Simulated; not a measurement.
# La8O4Pd, r2SCAN: a self-consistent calculation at fixed positions

Program: an electronic-structure code (development build), plane waves with its own PAW datasets. The system is an isolated atom, molecule or cluster in a periodic box.

## Input

Lengths are in Å, energies in eV and positions fractional. Keys for the starting density, mixing and convergence are left out.

```yaml
crystal:
  lattice:
    - [13.245388, 0.0, 0.0]
    - [0.0, 13.245388, 0.0]
    - [0.0, 0.0, 13.245388]
  atoms:
    - { symbol: La, position: [0.354880939, 0.354880939, 0.634588893] }
    - { symbol: La, position: [0.354880939, 0.354880939, 0.365411107] }
    - { symbol: La, position: [0.645119061, 0.354880939, 0.634588893] }
    - { symbol: La, position: [0.645119061, 0.354880939, 0.365411107] }
    - { symbol: O, position: [0.5, 0.354880939, 0.5] }
    - { symbol: La, position: [0.354880939, 0.645119061, 0.634588893] }
    - { symbol: La, position: [0.354880939, 0.645119061, 0.365411107] }
    - { symbol: O, position: [0.354880939, 0.5, 0.5] }
    - { symbol: La, position: [0.645119061, 0.645119061, 0.634588893] }
    - { symbol: La, position: [0.645119061, 0.645119061, 0.365411107] }
    - { symbol: Pd, position: [0.5, 0.5, 0.5], spin: 1 }
    - { symbol: O, position: [0.5, 0.645119061, 0.5] }
    - { symbol: O, position: [0.645119061, 0.5, 0.5] }
kpoints:
  mp_grid: { grid: [1, 1, 1], shift: [0.0, 0.0, 0.0] }
magnetization:
  spin_polarized: true
scf:
  occupations: { method: fermi_dirac }
hamiltonian:
  pseudopotentials: { kind: paw }
  xc: r2scan
basis:
  ecutwfc: 500
```

## Result

- Free energy: -59371.3042 eV per cell, -4567.0234 eV per atom (its zero depends on the PAW datasets)
- Energy extrapolated to zero smearing: -59371.1511 eV per cell
- Valence electrons: 130
- k-points at the start of the run: 1
- Spin: collinear
- Total spin moment of the cell: about -8.5 μB

Electrons near each atom are the smooth valence density's integral over a sphere (radii in Å: La 1.40, O 0.95, Pd 1.40). The spheres may overlap, only waves up to 11 Å⁻¹ are summed, and the values aren't ionic charges. The spin moments are the program's own, from other spheres that don't overlap.

| Atom | Electrons | Spin moment, μB |
|---|---|---|
| La 1 | 8.16 | -0.29 |
| La 2 | 8.16 | -0.29 |
| La 3 | 8.16 | -0.29 |
| La 4 | 8.16 | -0.29 |
| O 5 | 5.69 | 0.01 |
| La 6 | 8.16 | -0.29 |
| La 7 | 8.16 | -0.29 |
| O 8 | 5.69 | 0.01 |
| La 9 | 8.16 | -0.29 |
| La 10 | 8.16 | -0.29 |
| Pd 11 | 18.26 | 0.04 |
| O 12 | 5.69 | 0.01 |
| O 13 | 5.69 | 0.01 |

Long-wave Fourier components of the smooth valence density, as its integral over the cell times exp(-iG·r), in electrons:

| h k l | d, Å | Re | Im |
|---|---|---|---|
| 0 0 1 | 13.245 | -96.4 | 0.00 |
| 0 1 0 | 13.245 | -87.4 | 0.00 |
| 1 0 0 | 13.245 | -87.4 | 0.00 |
| 0 1 1 | 9.366 | 67.4 | 0.00 |
| 0 1 -1 | 9.366 | 67.4 | 0.00 |
| 1 0 1 | 9.366 | 67.4 | 0.00 |
| 1 0 -1 | 9.366 | 67.4 | 0.00 |
| 1 1 0 | 9.366 | 60.8 | 0.00 |
| 1 -1 0 | 9.366 | 60.8 | 0.00 |
| 1 1 1 | 7.647 | -49.0 | 0.00 |
| 1 1 -1 | 7.647 | -49.0 | 0.00 |
| 1 -1 1 | 7.647 | -49.0 | 0.00 |
| 1 -1 -1 | 7.647 | -49.0 | 0.00 |
| 0 0 2 | 6.623 | 32.3 | 0.00 |

A later search on this cell and these settings reached a state 1.2 meV per atom lower, so the state above isn't the ground state.
